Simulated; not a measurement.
# Si6Ho3I2O2Br2, PBE: a self-consistent calculation at fixed positions

Program: an electronic-structure code (development build), plane waves with its own PAW datasets. The cell is a stack of two films. It was generated, and needn't be a real material.

## Input

Lengths are in Å, energies in eV and positions fractional. Keys for the starting density, mixing and convergence are left out.

```yaml
crystal:
  lattice:
    - [3.741554, -0.071155, -0.027011]
    - [0.078139, -3.957632, -0.053061]
    - [-0.140994, 0.252212, 19.274585]
  atoms:
    - { symbol: Si, position: [0.794194, 0.802902, 0.028457] }
    - { symbol: Si, position: [0.29202, 0.811027, 0.20477] }
    - { symbol: Si, position: [0.784652, 0.810563, 0.382548] }
    - { symbol: Si, position: [0.296185, 0.804947, 0.08719] }
    - { symbol: Si, position: [0.795898, 0.811023, 0.26525] }
    - { symbol: Si, position: [0.301686, 0.814133, 0.440554] }
    - { symbol: Ho, position: [0.801815, 0.306648, 0.145611] }
    - { symbol: Ho, position: [0.302091, 0.310652, 0.322215] }
    - { symbol: Ho, position: [0.81113, 0.300326, 0.498098] }
    - { symbol: I, position: [0.051762, 0.601098, 0.815798] }
    - { symbol: I, position: [0.533707, 0.101692, 0.71969] }
    - { symbol: O, position: [0.555985, 0.592659, 0.759984] }
    - { symbol: O, position: [0.035772, 0.092923, 0.775975] }
    - { symbol: Br, position: [0.545213, 0.594651, 0.91457] }
    - { symbol: Br, position: [0.044132, 0.095447, 0.623177] }
kpoints:
  mp_grid: { grid: [5, 5, 1], shift: [0.0, 0.0, 0.0] }
magnetization:
  spin_polarized: false
scf:
  occupations: { method: fermi_dirac }
  lower_state_search: "off"
hamiltonian:
  pseudopotentials: { kind: paw }
  xc: pbe
basis:
  ecutwfc: 420
```

## Result

- Free energy: -59483.9077 eV per cell, -3965.5938 eV per atom (its zero depends on the PAW datasets)
- Energy extrapolated to zero smearing: -59482.9136 eV per cell
- Valence electrons: 147
- k-points at the start of the run: 13
- Spin: not polarised

Electrons near each atom are the smooth valence density's integral over a sphere (radii in Å: Si 1.40, Ho 1.40, I 1.40, O 0.95, Br 1.40). The spheres may overlap, only waves up to 11 Å⁻¹ are summed, and the values aren't ionic charges.

| Atom | Electrons |
|---|---|
| Si 1 | 3.57 |
| Si 2 | 3.94 |
| Si 3 | 3.99 |
| Si 4 | 3.88 |
| Si 5 | 3.95 |
| Si 6 | 3.81 |
| Ho 7 | 19.14 |
| Ho 8 | 19.15 |
| Ho 9 | 19.07 |
| I 10 | 15.36 |
| I 11 | 15.39 |
| O 12 | 5.76 |
| O 13 | 5.75 |
| Br 14 | 6.20 |
| Br 15 | 6.29 |

Long-wave Fourier components of the smooth valence density, as its integral over the cell times exp(-iG·r), in electrons:

| h k l | d, Å | Re | Im |
|---|---|---|---|
| 0 0 1 | 19.268 | -9.91 | 2.18 |
| 0 0 2 | 9.634 | -29.7 | 4.89 |
| 0 0 3 | 6.423 | -22.1 | -26.7 |
| 0 0 4 | 4.817 | 9.84 | -11.4 |
| 0 1 0 | 3.954 | -12.2 | -34.2 |
| 0 1 -1 | 3.894 | 11.2 | 12.2 |
| 0 1 1 | 3.854 | -24.2 | 28.8 |
| 0 0 5 | 3.854 | -22.1 | 28.0 |
| 1 0 0 | 3.739 | 5.43 | 13.6 |
| 0 1 -2 | 3.692 | 10.4 | 16.0 |
| 1 0 -1 | 3.680 | 1.52 | 0.25 |
| 1 0 1 | 3.661 | 0.02 | 0.84 |
| 0 1 2 | 3.625 | -16.6 | -13.6 |
| 1 0 -2 | 3.502 | -15.2 | 19.9 |

This state isn't known to be the ground state.
